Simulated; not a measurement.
# Zn3AlSc4, r2SCAN: a self-consistent calculation at fixed positions

Program: an electronic-structure code (development build), plane waves with its own PAW datasets. The cell is a crystal's, with a point defect. It was generated, and needn't be a real material.

## Input

Lengths are in Å, energies in eV and positions fractional. Keys for the starting density, mixing and convergence are left out.

```yaml
crystal:
  lattice:
    - [6.742433, 3.337705, 0.039552]
    - [-0.061801, 6.799011, 0.08345]
    - [-0.001087, 0.041725, 3.326392]
  atoms:
    - { symbol: Zn, position: [0.219483, 0.169205, 0.560053] }
    - { symbol: Zn, position: [0.289845, 0.563554, 0.52653] }
    - { symbol: Al, position: [0.770713, 0.352939, 0.55849] }
    - { symbol: Zn, position: [0.768287, 0.831127, 0.494001] }
    - { symbol: Sc, position: [0.001394, 0.022935, 0.060502] }
    - { symbol: Sc, position: [0.005193, 0.493712, 0.071853] }
    - { symbol: Sc, position: [0.511022, 0.262495, 0.969125] }
    - { symbol: Sc, position: [0.536817, 0.717357, 0.986823] }
kpoints:
  mp_grid: { grid: [3, 3, 5], shift: [0.5, 0.5, 0.0] }
magnetization:
  spin_polarized: false
scf:
  occupations: { method: fermi_dirac }
  lower_state_search: "off"
hamiltonian:
  pseudopotentials: { kind: paw }
  xc: r2scan
basis:
  ecutwfc: 500
```

## Result

- Free energy: -19081.7429 eV per cell, -2385.2179 eV per atom (its zero depends on the PAW datasets)
- Energy extrapolated to zero smearing: -19081.6649 eV per cell
- Valence electrons: 83
- k-points at the start of the run: 23
- Spin: not polarised

Electrons near each atom are the smooth valence density's integral over a sphere (radii in Å: Zn 1.40, Al 1.40, Sc 1.40). The spheres may overlap, only waves up to 11 Å⁻¹ are summed, and the values aren't ionic charges.

| Atom | Electrons |
|---|---|
| Zn 1 | 11.37 |
| Zn 2 | 11.37 |
| Al 3 | 2.30 |
| Zn 4 | 11.35 |
| Sc 5 | 9.49 |
| Sc 6 | 9.62 |
| Sc 7 | 9.61 |
| Sc 8 | 9.48 |

Long-wave Fourier components of the smooth valence density, as its integral over the cell times exp(-iG·r), in electrons:

| h k l | d, Å | Re | Im |
|---|---|---|---|
| 1 0 0 | 6.772 | 1.22 | -5.89 |
| 0 1 0 | 6.120 | -3.44 | 0.65 |
| 1 1 0 | 6.031 | -8.07 | 4.99 |
| 1 -1 0 | 3.793 | 18.7 | 10.4 |
| 2 1 0 | 3.730 | -6.81 | -8.85 |
| 1 2 0 | 3.398 | 1.75 | -7.38 |
| 2 0 0 | 3.386 | 0.97 | -1.38 |
| 0 0 1 | 3.326 | -0.88 | 1.14 |
| 0 2 0 | 3.060 | -2.87 | -8.45 |
| 2 2 0 | 3.015 | 1.91 | 8.37 |
| 1 0 -1 | 2.986 | -5.43 | 15.1 |
| 1 0 1 | 2.985 | 3.01 | 1.96 |
| 0 1 1 | 2.950 | 1.19 | -4.30 |
| 1 1 1 | 2.939 | 8.39 | -7.69 |

This state isn't known to be the ground state.
